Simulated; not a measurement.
# Bi2O4ClGd, a composed functional: a self-consistent calculation at fixed positions

Program: an electronic-structure code (development build), plane waves with its own PAW datasets. The cell is strained, with displaced atoms. It was generated, and needn't be a real material.

## Input

Lengths are in Å, energies in eV and positions fractional. Keys for the starting density, mixing and convergence are left out.

```yaml
crystal:
  lattice:
    - [3.918769, 0.014193, -0.031123]
    - [0.014193, 3.953646, -0.027145]
    - [-0.071645, -0.062488, 9.122373]
  atoms:
    - { symbol: Bi, position: [0.527559, 0.517954, 0.723829] }
    - { symbol: Bi, position: [0.478857, 0.496682, 0.2885] }
    - { symbol: O, position: [0.489666, 0.006578, 0.853771] }
    - { symbol: O, position: [0.005048, 0.489603, 0.850041] }
    - { symbol: O, position: [0.481137, 0.011518, 0.15497] }
    - { symbol: O, position: [0.019117, 0.49131, 0.174089] }
    - { symbol: Cl, position: [0.013867, 0.013861, 0.513071] }
    - { symbol: Gd, position: [0.012741, 0.955199, 0.992779] }
kpoints:
  mp_grid: { grid: [5, 5, 2], shift: [0.5, 0.0, 0.5] }
magnetization:
  spin_polarized: false
scf:
  occupations: { method: fermi_dirac, width: 0.0129 }
  lower_state_search: "off"
hamiltonian:
  pseudopotentials: { kind: paw }
  xc:
    exchange: { pbe: { weight: 1.0, kappa: 0.502, mu: 0.1532 } }
    correlation: pbe
basis:
  ecutwfc: 420
```

## Result

- Free energy: -37091.7914 eV per cell, -4636.4739 eV per atom (its zero depends on the PAW datasets)
- Energy extrapolated to zero smearing: -37091.7747 eV per cell
- Valence electrons: 79
- k-points at the start of the run: 25
- Spin: not polarised

Electrons near each atom are the smooth valence density's integral over a sphere (radii in Å: Bi 1.40, O 0.95, Cl 1.28, Gd 1.40). The spheres may overlap, only waves up to 11 Å⁻¹ are summed, and the values aren't ionic charges.

| Atom | Electrons |
|---|---|
| Bi 1 | 12.65 |
| Bi 2 | 12.73 |
| O 3 | 5.63 |
| O 4 | 5.65 |
| O 5 | 5.59 |
| O 6 | 5.64 |
| Cl 7 | 6.14 |
| Gd 8 | 15.88 |

Long-wave Fourier components of the smooth valence density, as its integral over the cell times exp(-iG·r), in electrons:

| h k l | d, Å | Re | Im |
|---|---|---|---|
| 0 0 1 | 9.121 | 17.6 | 0.81 |
| 0 0 2 | 4.560 | -9.14 | 2.82 |
| 0 1 0 | 3.953 | -2.62 | 2.83 |
| 1 0 0 | 3.918 | -1.97 | -2.74 |
| 0 1 -1 | 3.645 | 13.2 | 1.92 |
| 1 0 -1 | 3.621 | 14.2 | -2.04 |
| 0 1 1 | 3.609 | 10.3 | 4.01 |
| 1 0 1 | 3.580 | 7.57 | -0.87 |
| 0 0 3 | 3.040 | -1.34 | 4.02 |
| 0 1 -2 | 3.007 | 29.0 | 3.57 |
| 1 0 -2 | 2.995 | 26.4 | -0.57 |
| 0 1 2 | 2.967 | 28.6 | 1.06 |
| 1 0 2 | 2.949 | 26.7 | -1.13 |
| 1 1 0 | 2.793 | 9.74 | 0.32 |

This state isn't known to be the ground state.
